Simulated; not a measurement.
# PrBi2O4I, PBE: a self-consistent calculation at fixed positions

Program: an electronic-structure code (development build), plane waves with its own PAW datasets. The cell is a known structure type with other elements put in, at an estimated volume. It was generated, and needn't be a real material.

## Input

Lengths are in Å, energies in eV and positions fractional. Keys for the starting density, mixing and convergence are left out.

```yaml
crystal:
  lattice:
    - [3.99521537, 0.0, 0.0]
    - [0.0, 3.99521537, 0.0]
    - [0.0, 0.0, 9.64203848]
  atoms:
    - { symbol: Pr, position: [0.0, 0.0, 0.0] }
    - { symbol: Bi, position: [0.5, 0.5, 0.7344] }
    - { symbol: Bi, position: [0.5, 0.5, 0.2656] }
    - { symbol: O, position: [0.5, 0.0, 0.847] }
    - { symbol: O, position: [0.0, 0.5, 0.847] }
    - { symbol: O, position: [0.5, 0.0, 0.153] }
    - { symbol: O, position: [0.0, 0.5, 0.153] }
    - { symbol: I, position: [0.0, 0.0, 0.5] }
kpoints:
  mp_grid: { grid: [5, 5, 2], shift: [0.0, 0.0, 0.5] }
magnetization:
  spin_polarized: true
scf:
  occupations: { method: fermi_dirac }
hamiltonian:
  pseudopotentials: { kind: paw }
  xc: pbe
basis:
  ecutwfc: 420
```

## Result

- Free energy: -41515.2953 eV per cell, -5189.4119 eV per atom (its zero depends on the PAW datasets)
- Energy extrapolated to zero smearing: -41515.1966 eV per cell
- Valence electrons: 84
- k-points at the start of the run: 25 (the crystal's symmetry wasn't imposed)
- Spin: collinear
- Total spin moment of the cell: about 1.9 μB

Electrons near each atom are the smooth valence density's integral over a sphere (radii in Å: Pr 1.40, Bi 1.40, O 0.95, I 1.40). The spheres may overlap, only waves up to 11 Å⁻¹ are summed, and the values aren't ionic charges. The spin moments are the program's own, from other spheres that don't overlap.

| Atom | Electrons | Spin moment, μB |
|---|---|---|
| Pr 1 | 10.40 | 1.85 |
| Bi 2 | 12.67 | 0.00 |
| Bi 3 | 12.67 | 0.00 |
| O 4 | 5.66 | -0.01 |
| O 5 | 5.66 | -0.01 |
| O 6 | 5.66 | -0.01 |
| O 7 | 5.66 | -0.01 |
| I 8 | 15.12 | 0.00 |

Long-wave Fourier components of the smooth valence density, as its integral over the cell times exp(-iG·r), in electrons:

| h k l | d, Å | Re | Im |
|---|---|---|---|
| 0 0 1 | 9.642 | 6.43 | 0.00 |
| 0 0 2 | 4.821 | -6.82 | 0.00 |
| 0 1 0 | 3.995 | 0.37 | 0.00 |
| 1 0 0 | 3.995 | 0.37 | 0.00 |
| 0 1 1 | 3.691 | -2.65 | 0.00 |
| 0 1 -1 | 3.691 | -2.65 | 0.00 |
| 1 0 1 | 3.691 | -2.65 | 0.00 |
| 1 0 -1 | 3.691 | -2.65 | 0.00 |
| 0 0 3 | 3.214 | -17.9 | 0.00 |
| 0 1 2 | 3.076 | 31.9 | 0.00 |
| 0 1 -2 | 3.076 | 31.9 | 0.00 |
| 1 0 2 | 3.076 | 31.9 | 0.00 |
| 1 0 -2 | 3.076 | 31.9 | 0.00 |
| 1 1 0 | 2.825 | 12.0 | 0.00 |

This state isn't known to be the ground state. An open f shell has many self-consistent states, and a run often ends in a higher one.
